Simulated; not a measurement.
# Cu2As2Zn2, r2SCAN with spin-orbit coupling: a self-consistent calculation at fixed positions

Program: an electronic-structure code (development build), plane waves with its own PAW datasets. The cell is a known structure type with other elements put in, at an estimated volume. It was generated, and needn't be a real material.

## Input

Lengths are in Å, energies in eV and positions fractional. Keys for the starting density, mixing and convergence are left out.

```yaml
crystal:
  lattice:
    - [3.95452, 0.0, 0.0]
    - [0.0, 3.95452, 0.0]
    - [0.0, 0.0, 6.227794]
  atoms:
    - { symbol: Cu, position: [0.0, 0.0, 0.0], spin: 1, spin_axis: [0.0, 0.0, 1.0] }
    - { symbol: Cu, position: [0.5, 0.5, 0.0], spin: 1, spin_axis: [0.0, 0.0, 1.0] }
    - { symbol: As, position: [0.5, 0.0, 0.665] }
    - { symbol: As, position: [0.0, 0.5, 0.335] }
    - { symbol: Zn, position: [0.5, 0.0, 0.25] }
    - { symbol: Zn, position: [0.0, 0.5, 0.75] }
kpoints:
  mp_grid: { grid: [5, 5, 3], shift: [0.0, 0.0, 0.0] }
magnetization:
  noncollinear: true
  spin_orbit: true
scf:
  occupations: { method: fermi_dirac, width: 0.0129 }
hamiltonian:
  pseudopotentials: { kind: paw_fr }
  xc: r2scan
basis:
  ecutwfc: 500
```

## Result

- Free energy: -29628.3419 eV per cell, -4938.0570 eV per atom (its zero depends on the PAW datasets)
- Energy extrapolated to zero smearing: -29628.3414 eV per cell
- Valence electrons: 92
- k-points at the start of the run: 12
- Spin: spinor wavefunctions, with every site's spin moment under 0.01 μB

Electrons near each atom are the smooth valence density's integral over a sphere (radii in Å: Cu 1.40, As 1.40, Zn 1.40). The spheres may overlap, only waves up to 11 Å⁻¹ are summed, and the values aren't ionic charges.

| Atom | Electrons |
|---|---|
| Cu 1 | 18.48 |
| Cu 2 | 18.48 |
| As 3 | 13.86 |
| As 4 | 13.86 |
| Zn 5 | 11.33 |
| Zn 6 | 11.33 |

Long-wave Fourier components of the smooth valence density, as the integral over the cell of the density times exp(-iG·r), in electrons:

| h k l | d, Å | Re | Im |
|---|---|---|---|
| 0 0 1 | 6.228 | 21.7 | 0.00 |
| 0 1 1 | 3.338 | 0.00 | 0.65 |
| 0 1 -1 | 3.338 | 0.00 | -0.65 |
| 1 0 1 | 3.338 | 0.00 | -0.65 |
| 1 0 -1 | 3.338 | 0.00 | 0.65 |
| 0 0 2 | 3.114 | 2.50 | 0.00 |
| 1 1 0 | 2.796 | -7.07 | 0.00 |
| 1 -1 0 | 2.796 | -7.07 | 0.00 |
| 1 1 1 | 2.551 | 35.9 | 0.00 |
| 1 1 -1 | 2.551 | 35.9 | 0.00 |
| 1 -1 1 | 2.551 | 35.9 | 0.00 |
| 1 -1 -1 | 2.551 | 35.9 | 0.00 |
| 0 1 2 | 2.446 | 0.00 | -15.1 |
| 0 1 -2 | 2.446 | 0.00 | 15.1 |

This state isn't known to be the ground state.
